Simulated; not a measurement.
# SiBC3H7, r2SCAN: a self-consistent calculation at fixed positions

Program: an electronic-structure code (development build), plane waves with its own PAW datasets. The system is an isolated atom, molecule or cluster in a periodic box.

## Input

Lengths are in Å, energies in eV and positions fractional. Keys for the starting density, mixing and convergence are left out.

```yaml
crystal:
  lattice:
    - [14.355038, 0.0, 0.0]
    - [0.0, 12.839091, 0.0]
    - [0.0, 0.0, 16.944006]
  atoms:
    - { symbol: Si, position: [0.533652105, 0.558208209, 0.552921457] }
    - { symbol: B, position: [0.595881467, 0.566761724, 0.636649563] }
    - { symbol: C, position: [0.475172219, 0.550065899, 0.472075664] }
    - { symbol: C, position: [0.50114376, 0.475935155, 0.404155113] }
    - { symbol: C, position: [0.428741266, 0.477481068, 0.338654853] }
    - { symbol: H, position: [0.641510673, 0.574134061, 0.696286218] }
    - { symbol: H, position: [0.415132261, 0.59918284, 0.461990381] }
    - { symbol: H, position: [0.564896149, 0.504554639, 0.379847381] }
    - { symbol: H, position: [0.512658254, 0.40081716, 0.429114451] }
    - { symbol: H, position: [0.438503822, 0.405447721, 0.303713782] }
    - { symbol: H, position: [0.358489327, 0.475586402, 0.36674356] }
    - { symbol: H, position: [0.434864216, 0.545735115, 0.307677124] }
kpoints:
  mp_grid: { grid: [1, 1, 1], shift: [0.0, 0.0, 0.0] }
magnetization:
  spin_polarized: false
scf:
  occupations: { method: gaussian, width: 0.0114 }
  lower_state_search: "off"
hamiltonian:
  pseudopotentials: { kind: paw }
  xc: r2scan
basis:
  ecutwfc: 500
```

## Result

- Free energy: -1656.7032 eV per cell, -138.0586 eV per atom (its zero depends on the PAW datasets)
- Energy extrapolated to zero smearing: -1656.7032 eV per cell
- Valence electrons: 26
- k-points at the start of the run: 1
- Spin: not polarised

Electrons near each atom are the smooth valence density's integral over a sphere (radii in Å: Si 1.40, B 1.15, C 1.06, H 0.66). The spheres may overlap, only waves up to 11 Å⁻¹ are summed, and the values aren't ionic charges.

| Atom | Electrons |
|---|---|
| Si 1 | 4.35 |
| B 2 | 2.91 |
| C 3 | 4.37 |
| C 4 | 4.70 |
| C 5 | 4.68 |
| H 6 | 0.76 |
| H 7 | 0.87 |
| H 8 | 0.91 |
| H 9 | 0.91 |
| H 10 | 0.86 |
| H 11 | 0.85 |
| H 12 | 0.97 |

Long-wave Fourier components of the smooth valence density, as its integral over the cell times exp(-iG·r), in electrons:

| h k l | d, Å | Re | Im |
|---|---|---|---|
| 0 0 1 | 16.944 | -19.0 | -5.63 |
| 1 0 0 | 14.355 | -23.1 | -0.57 |
| 0 1 0 | 12.839 | -23.6 | 2.64 |
| 1 0 1 | 10.953 | 12.4 | 5.78 |
| 1 0 -1 | 10.953 | 21.9 | -5.26 |
| 0 1 1 | 10.233 | 14.4 | 3.19 |
| 0 1 -1 | 10.233 | 19.9 | -7.94 |
| 1 1 0 | 9.570 | 19.8 | -1.52 |
| 1 -1 0 | 9.570 | 22.2 | 2.89 |
| 0 0 2 | 8.472 | 4.68 | 6.85 |
| 1 1 1 | 8.333 | -8.43 | -4.22 |
| 1 1 -1 | 8.333 | -21.7 | 7.75 |
| 1 -1 1 | 8.333 | -14.0 | -7.22 |
| 1 -1 -1 | 8.333 | -18.0 | 2.42 |

This state isn't known to be the ground state.
